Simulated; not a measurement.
# Br6Rb3, PBEsol: a self-consistent calculation at fixed positions

Program: an electronic-structure code (development build), plane waves with its own PAW datasets. The cell is a known structure type with other elements put in, then strained and with its atoms displaced. It was generated, and needn't be a real material.

## Input

Lengths are in Å, energies in eV and positions fractional. Keys for the starting density, mixing and convergence are left out.

```yaml
crystal:
  lattice:
    - [-0.25937, 5.459373, 5.133855]
    - [5.164781, -0.121917, 4.996402]
    - [5.448824, 5.605963, -0.40596]
  atoms:
    - { symbol: Br, position: [0.726781, 0.271644, 0.253758] }
    - { symbol: Br, position: [0.233341, 0.761499, 0.276448] }
    - { symbol: Br, position: [0.24306, 0.739829, 0.723651] }
    - { symbol: Br, position: [0.765057, 0.243208, 0.732456] }
    - { symbol: Br, position: [0.268608, 0.239171, 0.743616] }
    - { symbol: Br, position: [0.723062, 0.79721, 0.235815] }
    - { symbol: Rb, position: [0.50047, 0.503447, 0.491364] }
    - { symbol: Rb, position: [0.260862, 0.232897, 0.204746] }
    - { symbol: Rb, position: [0.732584, 0.724699, 0.763891] }
kpoints:
  mp_grid: { grid: [3, 3, 3], shift: [0.0, 0.5, 0.0] }
magnetization:
  spin_polarized: true
scf:
  occupations: { method: gaussian, width: 0.0443 }
hamiltonian:
  pseudopotentials: { kind: paw }
  xc: pbesol
total_charge: -1
basis:
  ecutwfc: 420
```

## Result

- Free energy: -26072.2862 eV per cell, -2896.9207 eV per atom (its zero depends on the PAW datasets)
- Energy extrapolated to zero smearing: -26072.2843 eV per cell
- Valence electrons: 70
- k-points at the start of the run: 14
- Spin: collinear
- Total spin moment of the cell: about 1.9 μB

Electrons near each atom are the smooth valence density's integral over a sphere (radii in Å: Br 1.40, Rb 1.40). The spheres may overlap, only waves up to 11 Å⁻¹ are summed, and the values aren't ionic charges. The spin moments are the program's own, from other spheres that don't overlap.

| Atom | Electrons | Spin moment, μB |
|---|---|---|
| Br 1 | 6.07 | 0.27 |
| Br 2 | 6.09 | 0.16 |
| Br 3 | 6.06 | 0.27 |
| Br 4 | 6.05 | 0.18 |
| Br 5 | 6.06 | 0.23 |
| Br 6 | 6.03 | 0.26 |
| Rb 7 | 7.90 | 0.15 |
| Rb 8 | 7.45 | 0.00 |
| Rb 9 | 7.44 | 0.00 |

Long-wave Fourier components of the smooth valence density, as its integral over the cell times exp(-iG·r), in electrons:

| h k l | d, Å | Re | Im |
|---|---|---|---|
| 0 0 1 | 6.595 | -7.15 | -0.16 |
| 1 0 0 | 6.364 | -9.67 | -0.12 |
| 0 1 0 | 6.134 | -5.92 | -0.10 |
| 1 1 1 | 5.951 | -10.6 | -0.63 |
| 1 0 1 | 5.588 | 4.06 | 1.79 |
| 0 1 1 | 5.415 | 4.77 | -4.21 |
| 1 1 0 | 5.243 | 4.44 | -0.74 |
| 1 0 -1 | 3.973 | 7.58 | -0.77 |
| 0 1 -1 | 3.921 | 7.88 | 0.43 |
| 1 1 2 | 3.890 | 7.50 | 3.34 |
| 1 -1 0 | 3.888 | 7.52 | -1.30 |
| 2 1 1 | 3.733 | 7.11 | 4.95 |
| 1 2 1 | 3.590 | 7.18 | 3.78 |
| 1 0 2 | 3.423 | -5.77 | -1.16 |

This state isn't known to be the ground state.
